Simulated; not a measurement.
# HgF6, a composed functional: a self-consistent calculation at fixed positions

Program: an electronic-structure code (development build), plane waves with its own PAW datasets. The system is an isolated atom, molecule or cluster in a periodic box.

## Input

Lengths are in Å, energies in eV and positions fractional. Keys for the starting density, mixing and convergence are left out.

```yaml
crystal:
  lattice:
    - [12.923249, 0.0, 0.0]
    - [0.0, 12.115523, 0.0]
    - [0.0, 0.0, 12.357922]
  atoms:
    - { symbol: Hg, position: [0.497895337, 0.501226566, 0.501649728] }
    - { symbol: F, position: [0.549729538, 0.403430753, 0.588371738] }
    - { symbol: F, position: [0.375194313, 0.44799494, 0.526873617] }
    - { symbol: F, position: [0.4504161, 0.599791964, 0.414240624] }
    - { symbol: F, position: [0.624805687, 0.549296661, 0.482277689] }
    - { symbol: F, position: [0.516094341, 0.400208036, 0.392358] }
    - { symbol: F, position: [0.481555382, 0.587675445, 0.607642] }
kpoints:
  mp_grid: { grid: [1, 1, 1], shift: [0.0, 0.0, 0.0] }
magnetization:
  spin_polarized: false
scf:
  occupations: { method: fermi_dirac }
  lower_state_search: "off"
hamiltonian:
  pseudopotentials: { kind: paw }
  xc: { exchange: slater, correlation: pbe }
total_charge: 1
basis:
  ecutwfc: 420
```

## Result

- Free energy: -18108.5111 eV per cell, -2586.9302 eV per atom (its zero depends on the PAW datasets)
- Energy extrapolated to zero smearing: -18108.3548 eV per cell
- Valence electrons: 61
- k-points at the start of the run: 1
- Spin: not polarised

Electrons near each atom are the smooth valence density's integral over a sphere (radii in Å: Hg 1.40, F 0.96). The spheres may overlap, only waves up to 11 Å⁻¹ are summed, and the values aren't ionic charges.

| Atom | Electrons |
|---|---|
| Hg 1 | 21.91 |
| F 2 | 6.71 |
| F 3 | 6.70 |
| F 4 | 6.72 |
| F 5 | 6.68 |
| F 6 | 6.58 |
| F 7 | 6.78 |

Long-wave Fourier components of the smooth valence density, as its integral over the cell times exp(-iG·r), in electrons:

| h k l | d, Å | Re | Im |
|---|---|---|---|
| 1 0 0 | 12.923 | -55.1 | -0.33 |
| 0 0 1 | 12.358 | -54.6 | 0.68 |
| 0 1 0 | 12.116 | -54.2 | -0.30 |
| 1 0 1 | 8.931 | 49.1 | -0.26 |
| 1 0 -1 | 8.931 | 48.9 | 0.82 |
| 1 1 0 | 8.839 | 49.0 | 0.57 |
| 1 -1 0 | 8.839 | 48.6 | 0.02 |
| 0 1 1 | 8.651 | 48.8 | -0.67 |
| 0 1 -1 | 8.651 | 48.9 | 1.01 |
| 1 1 1 | 7.189 | -43.3 | 0.23 |
| 1 1 -1 | 7.189 | -43.6 | -1.01 |
| 1 -1 1 | 7.189 | -44.6 | 0.70 |
| 1 -1 -1 | 7.189 | -43.3 | -0.89 |
| 2 0 0 | 6.462 | 40.7 | 0.62 |

This state isn't known to be the ground state.
